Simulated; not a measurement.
# Ru, a composed functional: a self-consistent calculation at fixed positions

Program: an electronic-structure code (development build), plane waves with its own PAW datasets. The system is an isolated atom, molecule or cluster in a periodic box.

## Input

Lengths are in Å, energies in eV and positions fractional. Keys for the starting density, mixing and convergence are left out.

```yaml
crystal:
  lattice:
    - [10.330421, 0.0, 0.0]
    - [0.0, 10.79839, 0.0]
    - [0.0, 0.0, 10.509673]
  atoms:
    - { symbol: Ru, position: [0.5, 0.5, 0.5], spin: 4.0 }
kpoints:
  mp_grid: { grid: [1, 1, 1], shift: [0, 0, 0] }
magnetization:
  spin_polarized: true
scf:
  occupations: { method: fermi_dirac }
hamiltonian:
  pseudopotentials: { kind: paw }
  xc:
    exchange: hjs_pbesol
    correlation: pbesol
    exx: { coeff: 0.292, omega: 0.211 }
basis:
  ecutwfc: 420
```

## Result

- Free energy: -5832.5575 eV per cell, -5832.5575 eV per atom (its zero depends on the PAW datasets)
- Energy extrapolated to zero smearing: -5832.5575 eV per cell
- Valence electrons: 16
- k-points at the start of the run: 1
- Spin: collinear
- Total spin moment of the cell: about 4.0 μB

Electrons near each atom are the smooth valence density's integral over a sphere (radii in Å: Ru 1.40). The spheres may overlap, only waves up to 11 Å⁻¹ are summed, and the values aren't ionic charges. The spin moments are the program's own, from other spheres that don't overlap.

| Atom | Electrons | Spin moment, μB |
|---|---|---|
| Ru 1 | 14.49 | 4.00 |

Long-wave Fourier components of the smooth valence density, as its integral over the cell times exp(-iG·r), in electrons:

| h k l | d, Å | Re | Im |
|---|---|---|---|
| 0 1 0 | 10.798 | -15.3 | 0.00 |
| 0 0 1 | 10.510 | -15.2 | 0.00 |
| 1 0 0 | 10.330 | -15.2 | 0.00 |
| 0 1 1 | 7.532 | 14.6 | 0.00 |
| 0 1 -1 | 7.532 | 14.6 | 0.00 |
| 1 1 0 | 7.465 | 14.5 | 0.00 |
| 1 -1 0 | 7.465 | 14.5 | 0.00 |
| 1 0 1 | 7.367 | 14.5 | 0.00 |
| 1 0 -1 | 7.367 | 14.5 | 0.00 |
| 1 1 1 | 6.086 | -13.9 | 0.00 |
| 1 1 -1 | 6.086 | -13.9 | 0.00 |
| 1 -1 1 | 6.086 | -13.9 | 0.00 |
| 1 -1 -1 | 6.086 | -13.9 | 0.00 |
| 0 2 0 | 5.399 | 13.4 | 0.00 |

This state isn't known to be the ground state.
